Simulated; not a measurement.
# B3C2Y2Si, r2SCAN: a self-consistent calculation at fixed positions

Program: an electronic-structure code (development build), plane waves with its own PAW datasets. The cell is a crystal's, with a point defect. It was generated, and needn't be a real material.

## Input

Lengths are in Å, energies in eV and positions fractional. Keys for the starting density, mixing and convergence are left out.

```yaml
crystal:
  lattice:
    - [3.662694, 0.019877, -0.005589]
    - [1.79117, -7.372679, -0.015346]
    - [0.00596, -0.006622, -3.918256]
  atoms:
    - { symbol: B, position: [0.956763, 0.995852, 0.103456] }
    - { symbol: C, position: [0.101654, 0.773302, 0.058672] }
    - { symbol: C, position: [0.954066, 0.207509, 0.999387] }
    - { symbol: B, position: [0.207556, 0.571557, 0.008624] }
    - { symbol: B, position: [0.744384, 0.423083, 0.959955] }
    - { symbol: "Y", position: [0.421232, 0.263249, 0.488386] }
    - { symbol: "Y", position: [0.639759, 0.770596, 0.533105] }
    - { symbol: Si, position: [0.06285, 0.961603, 0.533711] }
kpoints:
  mp_grid: { grid: [5, 3, 5], shift: [0.0, 0.5, 0.0] }
magnetization:
  spin_polarized: false
scf:
  occupations: { method: fermi_dirac, width: 0.0263 }
  lower_state_search: "off"
hamiltonian:
  pseudopotentials: { kind: paw }
  xc: r2scan
basis:
  ecutwfc: 500
```

## Result

- Free energy: -9327.6274 eV per cell, -1165.9534 eV per atom (its zero depends on the PAW datasets)
- Energy extrapolated to zero smearing: -9327.6250 eV per cell
- Valence electrons: 43
- k-points at the start of the run: 38
- Spin: not polarised

Electrons near each atom are the smooth valence density's integral over a sphere (radii in Å: B 1.15, C 1.06, Y 1.40, Si 1.40). The spheres may overlap, only waves up to 11 Å⁻¹ are summed, and the values aren't ionic charges.

| Atom | Electrons |
|---|---|
| B 1 | 3.44 |
| C 2 | 4.03 |
| C 3 | 3.87 |
| B 4 | 2.96 |
| B 5 | 2.77 |
| Y 6 | 8.88 |
| Y 7 | 9.35 |
| Si 8 | 4.47 |

Long-wave Fourier components of the smooth valence density, as its integral over the cell times exp(-iG·r), in electrons:

| h k l | d, Å | Re | Im |
|---|---|---|---|
| 0 1 0 | 7.382 | 3.05 | 0.85 |
| 0 0 1 | 3.918 | -4.64 | -0.52 |
| 0 2 0 | 3.691 | -12.3 | 3.12 |
| 1 0 0 | 3.564 | -1.13 | 0.85 |
| 1 1 0 | 3.546 | -0.08 | 2.41 |
| 0 1 1 | 3.466 | -3.00 | -1.47 |
| 0 1 -1 | 3.456 | -1.86 | 0.43 |
| 1 -1 0 | 2.954 | 5.84 | -0.85 |
| 1 2 0 | 2.923 | 4.32 | -2.64 |
| 0 2 1 | 2.691 | 6.26 | -3.19 |
| 0 2 -1 | 2.682 | 6.82 | -2.45 |
| 1 0 1 | 2.639 | 9.22 | -2.84 |
| 1 1 1 | 2.634 | 10.5 | -3.19 |
| 1 0 -1 | 2.634 | 11.9 | 0.14 |

This state isn't known to be the ground state.
